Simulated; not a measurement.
# Sr6Ga2N6, a composed functional: a self-consistent calculation at fixed positions

Program: an electronic-structure code (development build), plane waves with its own PAW datasets. The cell is strained, with displaced atoms. It was generated, and needn't be a real material.

## Input

Lengths are in Å, energies in eV and positions fractional. Keys for the starting density, mixing and convergence are left out.

```yaml
crystal:
  lattice:
    - [7.147164, -0.06877, -0.083679]
    - [-3.633138, 6.754534, 0.263384]
    - [-0.059692, 0.182486, 5.147765]
  atoms:
    - { symbol: Sr, position: [0.360536, 0.25528, 0.256653] }
    - { symbol: Sr, position: [0.066749, 0.348657, 0.741254] }
    - { symbol: Sr, position: [0.712501, 0.080359, 0.241618] }
    - { symbol: Sr, position: [0.623664, 0.700574, 0.794392] }
    - { symbol: Sr, position: [0.918755, 0.641241, 0.25474] }
    - { symbol: Sr, position: [0.261663, 0.909589, 0.762214] }
    - { symbol: Ga, position: [0.317281, 0.65787, 0.27632] }
    - { symbol: Ga, position: [0.673535, 0.34529, 0.732224] }
    - { symbol: "N", position: [0.09515, 0.416813, 0.271624] }
    - { symbol: "N", position: [0.701723, 0.092056, 0.719407] }
    - { symbol: "N", position: [0.568482, 0.701973, 0.247971] }
    - { symbol: "N", position: [0.915852, 0.600723, 0.746327] }
    - { symbol: "N", position: [0.29755, 0.911662, 0.272595] }
    - { symbol: "N", position: [0.356233, 0.308547, 0.773608] }
kpoints:
  mp_grid: { grid: [3, 3, 4], shift: [0.0, 0.0, 0.0] }
magnetization:
  spin_polarized: false
scf:
  occupations: { method: tetrahedron }
  lower_state_search: "off"
hamiltonian:
  pseudopotentials: { kind: paw }
  xc: { exchange: { slater: 0.78, pbe: 0.22 }, correlation: lyp }
basis:
  ecutwfc: 420
```

## Result

- Free energy: -30222.8553 eV per cell, -2158.7754 eV per atom (its zero depends on the PAW datasets)
- Valence electrons: 116
- k-points at the start of the run: 19
- Spin: not polarised

Electrons near each atom are the smooth valence density's integral over a sphere (radii in Å: Sr 1.40, Ga 1.40, N 1.02). The spheres may overlap, only waves up to 11 Å⁻¹ are summed, and the values aren't ionic charges.

| Atom | Electrons |
|---|---|
| Sr 1 | 8.20 |
| Sr 2 | 8.40 |
| Sr 3 | 8.20 |
| Sr 4 | 8.21 |
| Sr 5 | 8.25 |
| Sr 6 | 8.18 |
| Ga 7 | 13.67 |
| Ga 8 | 12.58 |
| N 9 | 4.85 |
| N 10 | 4.68 |
| N 11 | 4.95 |
| N 12 | 4.78 |
| N 13 | 4.76 |
| N 14 | 4.69 |

Long-wave Fourier components of the smooth valence density, as the integral over the cell of the density times exp(-iG·r), in electrons:

| h k l | d, Å | Re | Im |
|---|---|---|---|
| 0 1 0 | 6.707 | -14.9 | 0.28 |
| 1 -1 0 | 6.352 | -15.2 | -0.21 |
| 1 0 0 | 6.261 | -11.2 | -2.47 |
| 0 0 1 | 5.138 | -2.62 | -0.30 |
| 0 1 1 | 4.220 | 18.1 | -0.39 |
| 1 -1 -1 | 4.101 | -10.7 | -3.10 |
| 1 0 1 | 3.996 | -18.0 | 3.26 |
| 0 1 -1 | 3.951 | -15.4 | 3.27 |
| 1 0 -1 | 3.949 | 16.0 | -0.45 |
| 1 -1 1 | 3.897 | 19.3 | 2.14 |
| 1 -2 0 | 3.820 | -2.57 | -0.01 |
| 1 1 0 | 3.761 | -2.48 | -1.22 |
| 2 -1 0 | 3.572 | -5.15 | -2.95 |
| 0 2 0 | 3.354 | -14.2 | -2.38 |

This state isn't known to be the ground state.
